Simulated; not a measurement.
# Te2, a composed functional: a self-consistent calculation at fixed positions

Program: an electronic-structure code (development build), plane waves with its own PAW datasets. The system is an isolated atom, molecule or cluster in a periodic box.

## Input

Lengths are in Å, energies in eV and positions fractional. Keys for the starting density, mixing and convergence are left out.

```yaml
crystal:
  lattice:
    - [11.241429, 0.0, 0.0]
    - [0.0, 11.794633, 0.0]
    - [0.0, 0.0, 13.008907]
  atoms:
    - { symbol: Te, position: [0.287374, 0.815523, 0.626851] }
    - { symbol: Te, position: [0.248647, 0.785599, 0.865144] }
kpoints:
  mp_grid: { grid: [1, 1, 1], shift: [0.0, 0.0, 0.0] }
magnetization:
  spin_polarized: false
scf:
  occupations: { method: fermi_dirac }
  lower_state_search: "off"
hamiltonian:
  pseudopotentials: { kind: paw }
  xc: { exchange: r2scan, correlation: pbesol }
basis:
  ecutwfc: 500
```

## Result

- Free energy: -14005.3744 eV per cell, -7002.6872 eV per atom (its zero depends on the PAW datasets)
- Energy extrapolated to zero smearing: -14005.2356 eV per cell
- Valence electrons: 32
- k-points at the start of the run: 1
- Spin: not polarised

Electrons near each atom are the smooth valence density's integral over a sphere (radii in Å: Te 1.40). The spheres may overlap, only waves up to 11 Å⁻¹ are summed, and the values aren't ionic charges.

| Atom | Electrons |
|---|---|
| Te 1 | 13.80 |
| Te 2 | 13.80 |

Long-wave Fourier components of the smooth valence density, as its integral over the cell times exp(-iG·r), in electrons:

| h k l | d, Å | Re | Im |
|---|---|---|---|
| 0 0 1 | 13.009 | -0.57 | 22.7 |
| 0 1 0 | 11.795 | 9.52 | 29.0 |
| 1 0 0 | 11.241 | -3.42 | -30.1 |
| 0 1 1 | 8.738 | -22.5 | 6.79 |
| 0 1 -1 | 8.738 | 18.7 | -6.66 |
| 1 0 1 | 8.506 | 23.8 | -2.10 |
| 1 0 -1 | 8.506 | -18.9 | 2.64 |
| 1 1 0 | 8.137 | 25.9 | -11.9 |
| 1 -1 0 | 8.137 | -28.6 | -5.93 |
| 1 1 1 | 6.899 | 9.62 | 22.4 |
| 1 1 -1 | 6.899 | -7.15 | -14.6 |
| 1 -1 1 | 6.899 | 4.85 | -20.8 |
| 1 -1 -1 | 6.899 | -3.61 | 19.9 |
| 0 0 2 | 6.505 | -2.22 | -0.11 |

This state isn't known to be the ground state.
